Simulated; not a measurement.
# Pd2Pr2Ce2O6B2, PBE: a self-consistent calculation at fixed positions

Program: an electronic-structure code (development build), plane waves with its own PAW datasets. The cell is a stack of two films. It was generated, and needn't be a real material.

## Input

Lengths are in Å, energies in eV and positions fractional. Keys for the starting density, mixing and convergence are left out.

```yaml
crystal:
  lattice:
    - [3.930106, -0.021919, 0.012635]
    - [0.02877, -5.169244, -0.023348]
    - [0.037492, 0.052786, 11.552491]
  atoms:
    - { symbol: Pd, position: [0.862474, 0.41525, 0.101134] }
    - { symbol: Pd, position: [0.86212, 0.904674, 0.307224] }
    - { symbol: Pr, position: [0.367939, 0.909334, 0.103912] }
    - { symbol: Pr, position: [0.370725, 0.414879, 0.302968] }
    - { symbol: Ce, position: [0.540873, 0.20812, 0.589166] }
    - { symbol: Ce, position: [0.085633, 0.707624, 0.840298] }
    - { symbol: O, position: [0.956528, 0.207966, 0.92596] }
    - { symbol: O, position: [0.679003, 0.70832, 0.497695] }
    - { symbol: B, position: [0.728766, 0.213814, 0.832919] }
    - { symbol: B, position: [0.922868, 0.714297, 0.591565] }
    - { symbol: O, position: [0.581344, 0.979945, 0.808788] }
    - { symbol: O, position: [0.04837, 0.480837, 0.608691] }
    - { symbol: O, position: [0.052265, 0.944253, 0.60476] }
    - { symbol: O, position: [0.582743, 0.436796, 0.812896] }
kpoints:
  mp_grid: { grid: [5, 4, 2], shift: [0.0, 0.5, 0.0] }
magnetization:
  spin_polarized: false
scf:
  occupations: { method: fermi_dirac }
  lower_state_search: "off"
hamiltonian:
  pseudopotentials: { kind: paw }
  xc: pbe
basis:
  ecutwfc: 420
```

## Result

- Free energy: -44692.9029 eV per cell, -3192.3502 eV per atom (its zero depends on the PAW datasets)
- Energy extrapolated to zero smearing: -44692.1305 eV per cell
- Valence electrons: 128
- k-points at the start of the run: 20
- Spin: not polarised

Electrons near each atom are the smooth valence density's integral over a sphere (radii in Å: Pd 1.40, Pr 1.40, Ce 1.40, O 0.95, B 1.15). The spheres may overlap, only waves up to 11 Å⁻¹ are summed, and the values aren't ionic charges.

| Atom | Electrons |
|---|---|
| Pd 1 | 17.18 |
| Pd 2 | 17.13 |
| Pr 3 | 10.41 |
| Pr 4 | 10.40 |
| Ce 5 | 9.29 |
| Ce 6 | 9.31 |
| O 7 | 5.77 |
| O 8 | 5.72 |
| B 9 | 5.66 |
| B 10 | 5.72 |
| O 11 | 5.87 |
| O 12 | 5.93 |
| O 13 | 5.94 |
| O 14 | 5.94 |

Long-wave Fourier components of the smooth valence density, as its integral over the cell times exp(-iG·r), in electrons:

| h k l | d, Å | Re | Im |
|---|---|---|---|
| 0 0 1 | 11.552 | 3.72 | -5.56 |
| 0 0 2 | 5.776 | -9.27 | -6.83 |
| 0 1 0 | 5.169 | -0.64 | 1.02 |
| 0 1 -1 | 4.734 | -9.17 | -6.42 |
| 0 1 1 | 4.702 | -2.53 | -8.47 |
| 1 0 0 | 3.930 | 11.7 | 18.6 |
| 0 1 -2 | 3.869 | 2.88 | -12.2 |
| 0 0 3 | 3.851 | -5.49 | 9.63 |
| 0 1 2 | 3.834 | -12.9 | 3.55 |
| 1 0 1 | 3.728 | 8.56 | -3.64 |
| 1 0 -1 | 3.713 | -0.27 | 4.00 |
| 1 0 2 | 3.259 | 0.67 | -4.26 |
| 1 0 -2 | 3.239 | 6.77 | 4.78 |
| 1 1 0 | 3.145 | 0.48 | 6.35 |

This state isn't known to be the ground state.
